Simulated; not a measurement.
# Cl8Pa2, PBE: a self-consistent calculation at fixed positions

Program: an electronic-structure code (development build), plane waves with its own PAW datasets. The cell matches entry 4031206 of the Crystallography Open Database, at 1.018 times its volume per atom.

## Input

Lengths are in Å, energies in eV and positions fractional. Keys for the starting density, mixing and convergence are left out.

```yaml
crystal:
  lattice:
    - [-4.21278, 4.21278, 3.762183]
    - [4.21278, -4.21278, 3.762183]
    - [4.21278, 4.21278, -3.762183]
  atoms:
    - { symbol: Cl, position: [0.352, 0.795, 0.557] }
    - { symbol: Cl, position: [0.795, 0.738, 0.443] }
    - { symbol: Cl, position: [0.738, 0.795, 0.943] }
    - { symbol: Cl, position: [0.795, 0.352, 0.057] }
    - { symbol: Cl, position: [0.648, 0.205, 0.443] }
    - { symbol: Cl, position: [0.205, 0.648, 0.943] }
    - { symbol: Cl, position: [0.262, 0.205, 0.057] }
    - { symbol: Cl, position: [0.205, 0.262, 0.557] }
    - { symbol: Pa, position: [0.125, 0.875, 0.25] }
    - { symbol: Pa, position: [0.875, 0.125, 0.75] }
kpoints:
  mp_grid: { grid: [3, 3, 3], shift: [0.0, 0.0, 0.0] }
magnetization:
  spin_polarized: false
scf:
  occupations: { method: fermi_dirac, width: 0.0712 }
  lower_state_search: "off"
hamiltonian:
  pseudopotentials: { kind: paw }
  xc: pbe
basis:
  ecutwfc: 420
```

## Result

- Free energy: -35950.0332 eV per cell, -3595.0033 eV per atom (its zero depends on the PAW datasets)
- Energy extrapolated to zero smearing: -35949.8491 eV per cell
- Valence electrons: 82
- k-points at the start of the run: 6
- Spin: not polarised

Electrons near each atom are the smooth valence density's integral over a sphere (radii in Å: Cl 1.28, Pa 1.40). The spheres may overlap, only waves up to 11 Å⁻¹ are summed, and the values aren't ionic charges.

| Atom | Electrons |
|---|---|
| Cl 1 | 6.24 |
| Cl 2 | 6.24 |
| Cl 3 | 6.24 |
| Cl 4 | 6.24 |
| Cl 5 | 6.24 |
| Cl 6 | 6.24 |
| Cl 7 | 6.24 |
| Cl 8 | 6.24 |
| Pa 9 | 9.62 |
| Pa 10 | 9.62 |

Long-wave Fourier components of the smooth valence density, as its integral over the cell times exp(-iG·r), in electrons:

| h k l | d, Å | Re | Im |
|---|---|---|---|
| 0 1 0 | 5.612 | 11.7 | 0.00 |
| 0 1 -1 | 5.612 | -11.7 | 0.00 |
| 1 0 0 | 5.612 | 11.7 | 0.00 |
| 1 0 -1 | 5.612 | 11.7 | 0.00 |
| 1 -1 1 | 4.213 | -19.3 | 0.00 |
| 1 -1 -1 | 4.213 | 19.3 | 0.00 |
| 0 1 1 | 3.369 | -0.92 | 0.00 |
| 0 1 -2 | 3.369 | 0.92 | 0.00 |
| 1 0 1 | 3.369 | 0.92 | 0.00 |
| 1 0 -2 | 3.369 | 0.92 | 0.00 |
| 1 -2 0 | 3.369 | 0.92 | 0.00 |
| 1 -2 1 | 3.369 | 0.92 | 0.00 |
| 2 -1 0 | 3.369 | 0.92 | 0.00 |
| 2 -1 -1 | 3.369 | -0.92 | 0.00 |

This state isn't known to be the ground state.
